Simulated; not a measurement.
# C2H6, r2SCAN: a self-consistent calculation at fixed positions

Program: an electronic-structure code (development build), plane waves with its own PAW datasets. The system is an isolated atom, molecule or cluster in a periodic box.

## Input

Lengths are in Å, energies in eV and positions fractional. Keys for the starting density, mixing and convergence are left out.

```yaml
crystal:
  lattice:
    - [9.361939, 0.0, 0.0]
    - [0.0, 10.23195, 0.0]
    - [0.0, 0.0, 9.795608]
  atoms:
    - { symbol: C, position: [0.533637101, 0.553871063, 0.554760941] }
    - { symbol: C, position: [0.47810203, 0.449122737, 0.446859036] }
    - { symbol: H, position: [0.605070974, 0.504970569, 0.622555184] }
    - { symbol: H, position: [0.582362512, 0.63865134, 0.511913506] }
    - { symbol: H, position: [0.432435053, 0.578159759, 0.612625805] }
    - { symbol: H, position: [0.46226596, 0.36134866, 0.49284762] }
    - { symbol: H, position: [0.568670169, 0.446696582, 0.377444816] }
    - { symbol: H, position: [0.394929026, 0.48645694, 0.3970109] }
kpoints:
  mp_grid: { grid: [1, 1, 1], shift: [0.0, 0.0, 0.0] }
magnetization:
  spin_polarized: false
scf:
  occupations: { method: fixed }
  lower_state_search: "off"
hamiltonian:
  pseudopotentials: { kind: paw }
  xc: r2scan
basis:
  ecutwfc: 500
```

## Result

- Free energy: -600.1136 eV per cell, -75.0142 eV per atom (its zero depends on the PAW datasets)
- Valence electrons: 14
- k-points at the start of the run: 1
- Spin: not polarised

Electrons near each atom are the smooth valence density's integral over a sphere (radii in Å: C 1.06, H 0.66). The spheres may overlap, only waves up to 11 Å⁻¹ are summed, and the values aren't ionic charges.

| Atom | Electrons |
|---|---|
| C 1 | 4.56 |
| C 2 | 4.75 |
| H 3 | 0.91 |
| H 4 | 0.91 |
| H 5 | 0.84 |
| H 6 | 0.98 |
| H 7 | 0.89 |
| H 8 | 1.01 |

Long-wave Fourier components of the smooth valence density, as its integral over the cell times exp(-iG·r), in electrons:

| h k l | d, Å | Re | Im |
|---|---|---|---|
| 0 1 0 | 10.232 | -12.2 | 0.15 |
| 0 0 1 | 9.796 | -12.0 | 0.11 |
| 1 0 0 | 9.362 | -12.5 | 0.53 |
| 0 1 1 | 7.076 | 8.86 | -0.18 |
| 0 1 -1 | 7.076 | 11.8 | -0.07 |
| 1 1 0 | 6.907 | 10.2 | -0.50 |
| 1 -1 0 | 6.907 | 11.5 | -0.37 |
| 1 0 1 | 6.768 | 10.0 | -0.49 |
| 1 0 -1 | 6.768 | 11.4 | -0.36 |
| 1 1 1 | 5.645 | -6.60 | 0.38 |
| 1 1 -1 | 5.645 | -10.6 | 0.37 |
| 1 -1 1 | 5.645 | -10.6 | 0.33 |
| 1 -1 -1 | 5.645 | -9.29 | 0.26 |
| 0 2 0 | 5.116 | 7.87 | -0.18 |

This state isn't known to be the ground state.
